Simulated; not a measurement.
# Al15Ti8, a composed functional: a self-consistent calculation at fixed positions

Program: an electronic-structure code (development build), plane waves with its own PAW datasets. The cell is a crystal's, with a point defect. It was generated, and needn't be a real material.

## Input

Lengths are in Å, energies in eV and positions fractional. Keys for the starting density, mixing and convergence are left out.

```yaml
crystal:
  lattice:
    - [0.02551, 7.93227, 0.00108]
    - [5.901594, 2.002, -3.922085]
    - [-5.95901, -2.0031, -4.008748]
  atoms:
    - { symbol: Al, position: [0.988676, 9.5e-05, 0.022646] }
    - { symbol: Al, position: [0.496893, 0.967159, 0.973511] }
    - { symbol: Al, position: [0.4709, 0.516323, 0.516336] }
    - { symbol: Al, position: [0.010002, 0.473412, 0.490783] }
    - { symbol: Al, position: [0.411986, 0.421159, 0.086018] }
    - { symbol: Al, position: [0.908382, 0.412821, 0.07074] }
    - { symbol: Al, position: [0.909147, 0.91298, 0.585423] }
    - { symbol: Al, position: [0.389525, 0.94818, 0.55088] }
    - { symbol: Al, position: [0.600228, 0.086724, 0.440098] }
    - { symbol: Al, position: [0.091766, 0.064615, 0.415083] }
    - { symbol: Al, position: [0.100436, 0.567226, 0.930422] }
    - { symbol: Al, position: [0.587438, 0.587462, 0.94777] }
    - { symbol: Ti, position: [0.334789, 0.845502, 0.141946] }
    - { symbol: Ti, position: [0.849508, 0.838431, 0.150852] }
    - { symbol: Ti, position: [0.833855, 0.359841, 0.650546] }
    - { symbol: Ti, position: [0.34753, 0.333218, 0.664117] }
    - { symbol: Ti, position: [0.680902, 0.642969, 0.353429] }
    - { symbol: Ti, position: [0.144057, 0.670582, 0.354964] }
    - { symbol: Ti, position: [0.156242, 0.146831, 0.8499] }
    - { symbol: Ti, position: [0.676196, 0.150905, 0.864815] }
    - { symbol: Al, position: [0.247205, 0.216099, 0.244771] }
    - { symbol: Al, position: [0.761937, 0.721817, 0.732718] }
    - { symbol: Al, position: [0.250063, 0.730647, 0.750596] }
kpoints:
  mp_grid: { grid: [3, 3, 3], shift: [0.5, 0.5, 0.0] }
magnetization:
  spin_polarized: false
scf:
  occupations: { method: cold, width: 0.0176 }
  lower_state_search: "off"
hamiltonian:
  pseudopotentials: { kind: paw }
  xc: { exchange: r2scan, correlation: pbe }
basis:
  ecutwfc: 500
```

## Result

- Free energy: -28145.4413 eV per cell, -1223.7148 eV per atom (its zero depends on the PAW datasets)
- Energy extrapolated to zero smearing: -28145.4413 eV per cell
- Valence electrons: 141
- k-points at the start of the run: 14
- Spin: not polarised

Electrons near each atom are the smooth valence density's integral over a sphere (radii in Å: Al 1.40, Ti 1.40). The spheres may overlap, only waves up to 11 Å⁻¹ are summed, and the values aren't ionic charges.

| Atom | Electrons |
|---|---|
| Al 1 | 2.45 |
| Al 2 | 2.30 |
| Al 3 | 2.29 |
| Al 4 | 2.39 |
| Al 5 | 2.21 |
| Al 6 | 2.32 |
| Al 7 | 2.34 |
| Al 8 | 2.38 |
| Al 9 | 2.22 |
| Al 10 | 2.46 |
| Al 11 | 2.35 |
| Al 12 | 2.36 |
| Ti 13 | 11.11 |
| Ti 14 | 10.97 |
| Ti 15 | 10.92 |
| Ti 16 | 11.05 |
| Ti 17 | 10.84 |
| Ti 18 | 11.00 |
| Ti 19 | 10.91 |
| Ti 20 | 10.85 |
| Al 21 | 2.38 |
| Al 22 | 2.42 |
| Al 23 | 2.44 |

Long-wave Fourier components of the smooth valence density, as its integral over the cell times exp(-iG·r), in electrons:

| h k l | d, Å | Re | Im |
|---|---|---|---|
| 1 0 0 | 7.507 | 3.79 | -1.07 |
| 0 0 1 | 6.635 | 1.38 | 2.30 |
| 0 1 0 | 6.546 | 0.43 | 3.10 |
| 0 1 -1 | 5.923 | -22.4 | 0.29 |
| 1 1 -1 | 5.615 | 1.90 | -1.51 |
| 1 0 -1 | 5.476 | 0.25 | 1.72 |
| 1 1 0 | 5.450 | -0.94 | -1.07 |
| 1 0 1 | 4.585 | -1.46 | -3.07 |
| 1 -1 0 | 4.541 | 1.56 | -6.24 |
| 1 -1 1 | 4.056 | -2.98 | 3.18 |
| 0 1 1 | 3.965 | 62.1 | -1.39 |
| 2 1 -1 | 3.768 | -42.9 | 0.60 |
| 2 0 0 | 3.754 | -25.7 | 2.19 |
| 1 1 -2 | 3.647 | 2.75 | -0.75 |

This state isn't known to be the ground state.
